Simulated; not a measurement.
# NdGaNi4, r2SCAN: a self-consistent calculation at fixed positions

Program: an electronic-structure code (development build), plane waves with its own PAW datasets. The cell is a known structure type with other elements put in, then strained and with its atoms displaced. It was generated, and needn't be a real material.

## Input

Lengths are in Å, energies in eV and positions fractional. Keys for the starting density, mixing and convergence are left out.

```yaml
crystal:
  lattice:
    - [0.015425, 3.476851, 3.478968]
    - [3.497853, -0.020606, 3.514999]
    - [3.446258, 3.461288, 0.030988]
  atoms:
    - { symbol: Nd, position: [0.693498, 0.751459, 0.76329] }
    - { symbol: Ga, position: [0.003928, 0.998704, 0.007285] }
    - { symbol: Ni, position: [0.407581, 0.371352, 0.327387] }
    - { symbol: Ni, position: [0.900071, 0.343511, 0.365836] }
    - { symbol: Ni, position: [0.395943, 0.374515, 0.886218] }
    - { symbol: Ni, position: [0.391124, 0.89089, 0.358037] }
kpoints:
  mp_grid: { grid: [5, 5, 5], shift: [0.5, 0.0, 0.0] }
magnetization:
  spin_polarized: false
scf:
  occupations: { method: fermi_dirac, width: 0.0573 }
  lower_state_search: standard
hamiltonian:
  pseudopotentials: { kind: paw }
  xc: r2scan
basis:
  ecutwfc: 500
```

## Result

- Free energy: -34515.1939 eV per cell, -5752.5323 eV per atom (its zero depends on the PAW datasets)
- Energy extrapolated to zero smearing: -34515.1006 eV per cell
- Valence electrons: 99
- k-points at the start of the run: 63
- Spin: not polarised

Electrons near each atom are the smooth valence density's integral over a sphere (radii in Å: Nd 1.40, Ga 1.40, Ni 1.38). The spheres may overlap, only waves up to 11 Å⁻¹ are summed, and the values aren't ionic charges.

| Atom | Electrons |
|---|---|
| Nd 1 | 11.85 |
| Ga 2 | 12.01 |
| Ni 3 | 18.04 |
| Ni 4 | 17.86 |
| Ni 5 | 18.01 |
| Ni 6 | 17.94 |

Long-wave Fourier components of the smooth valence density, as its integral over the cell times exp(-iG·r), in electrons:

| h k l | d, Å | Re | Im |
|---|---|---|---|
| 0 1 0 | 4.054 | -7.53 | -16.0 |
| 1 1 1 | 4.022 | -5.33 | 15.6 |
| 1 0 0 | 3.999 | -17.1 | -10.3 |
| 0 0 1 | 3.975 | -4.24 | -18.4 |
| 1 1 0 | 3.481 | 4.72 | -2.89 |
| 1 0 1 | 3.479 | -3.51 | -2.50 |
| 0 1 1 | 3.464 | -7.08 | -0.82 |
| 1 2 1 | 2.479 | 12.4 | 2.63 |
| 1 -1 0 | 2.467 | 12.9 | 1.33 |
| 0 1 -1 | 2.462 | 12.5 | 0.77 |
| 2 1 1 | 2.459 | 11.1 | -2.49 |
| 1 1 2 | 2.442 | 14.0 | 0.33 |
| 1 0 -1 | 2.432 | 10.7 | -2.87 |
| 1 2 0 | 2.112 | 17.3 | -24.9 |

This state isn't known to be the ground state.
